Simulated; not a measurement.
# Sc4Si8Rh4, PBE: a self-consistent calculation at fixed positions

Program: an electronic-structure code (development build), plane waves with its own PAW datasets. The cell is disordered. It was generated, and needn't be a real material.

## Input

Lengths are in Å, energies in eV and positions fractional. Keys for the starting density, mixing and convergence are left out.

```yaml
crystal:
  lattice:
    - [5.805767, -0.396292, 0.33478]
    - [0.046614, 6.54367, -1.107776]
    - [1.002126, -0.21228, 7.154228]
  atoms:
    - { symbol: Sc, position: [0.542609, 0.273469, 0.961143] }
    - { symbol: Sc, position: [0.670155, 0.663325, 0.359573] }
    - { symbol: Sc, position: [0.208355, 0.672278, 0.710421] }
    - { symbol: Sc, position: [0.121403, 0.535929, 0.093006] }
    - { symbol: Si, position: [0.892109, 0.885, 0.619636] }
    - { symbol: Si, position: [0.287797, 0.42373, 0.372214] }
    - { symbol: Si, position: [0.248977, 0.800803, 0.380835] }
    - { symbol: Si, position: [0.902186, 0.331109, 0.383164] }
    - { symbol: Rh, position: [0.44679, 0.859865, 0.008056] }
    - { symbol: Rh, position: [0.944183, 0.937206, 0.13366] }
    - { symbol: Rh, position: [0.550081, 0.130004, 0.305884] }
    - { symbol: Rh, position: [0.124078, 0.114106, 0.832274] }
    - { symbol: Si, position: [0.904857, 0.357077, 0.702488] }
    - { symbol: Si, position: [0.142012, 0.132403, 0.484191] }
    - { symbol: Si, position: [0.784725, 0.634525, 0.932955] }
    - { symbol: Si, position: [0.513739, 0.980916, 0.658209] }
kpoints:
  mp_grid: { grid: [3, 3, 3], shift: [0.0, 0.5, 0.0] }
magnetization:
  spin_polarized: false
scf:
  occupations: { method: fermi_dirac }
  lower_state_search: "off"
hamiltonian:
  pseudopotentials: { kind: paw }
  xc: pbe
basis:
  ecutwfc: 420
```

## Result

- Free energy: -39243.2872 eV per cell, -2452.7055 eV per atom (its zero depends on the PAW datasets)
- Energy extrapolated to zero smearing: -39243.1159 eV per cell
- Valence electrons: 144
- k-points at the start of the run: 14
- Spin: not polarised

Electrons near each atom are the smooth valence density's integral over a sphere (radii in Å: Sc 1.40, Si 1.40, Rh 1.40). The spheres may overlap, only waves up to 11 Å⁻¹ are summed, and the values aren't ionic charges.

| Atom | Electrons |
|---|---|
| Sc 1 | 9.64 |
| Sc 2 | 9.72 |
| Sc 3 | 9.87 |
| Sc 4 | 9.77 |
| Si 5 | 3.69 |
| Si 6 | 3.89 |
| Si 7 | 3.68 |
| Si 8 | 3.81 |
| Rh 9 | 16.20 |
| Rh 10 | 16.17 |
| Rh 11 | 16.38 |
| Rh 12 | 16.37 |
| Si 13 | 3.86 |
| Si 14 | 4.16 |
| Si 15 | 3.64 |
| Si 16 | 3.54 |

Long-wave Fourier components of the smooth valence density, as its integral over the cell times exp(-iG·r), in electrons:

| h k l | d, Å | Re | Im |
|---|---|---|---|
| 0 0 1 | 6.965 | 25.0 | -12.2 |
| 0 1 0 | 6.508 | 26.0 | 4.63 |
| 1 0 0 | 5.712 | -2.06 | -10.1 |
| 0 1 -1 | 5.261 | 8.50 | 7.02 |
| 1 0 1 | 4.889 | 21.4 | 4.07 |
| 0 1 1 | 4.372 | 14.7 | 0.18 |
| 1 -1 0 | 4.364 | -5.50 | -2.43 |
| 1 -1 1 | 4.242 | -2.65 | 3.21 |
| 1 1 0 | 4.225 | -1.25 | 4.03 |
| 1 0 -1 | 4.059 | -17.3 | -19.6 |
| 1 1 1 | 3.644 | 22.4 | 6.55 |
| 1 1 -1 | 3.581 | -16.0 | -8.22 |
| 0 0 2 | 3.483 | -2.27 | 7.52 |
| 0 1 -2 | 3.336 | -23.4 | 6.48 |

This state isn't known to be the ground state.
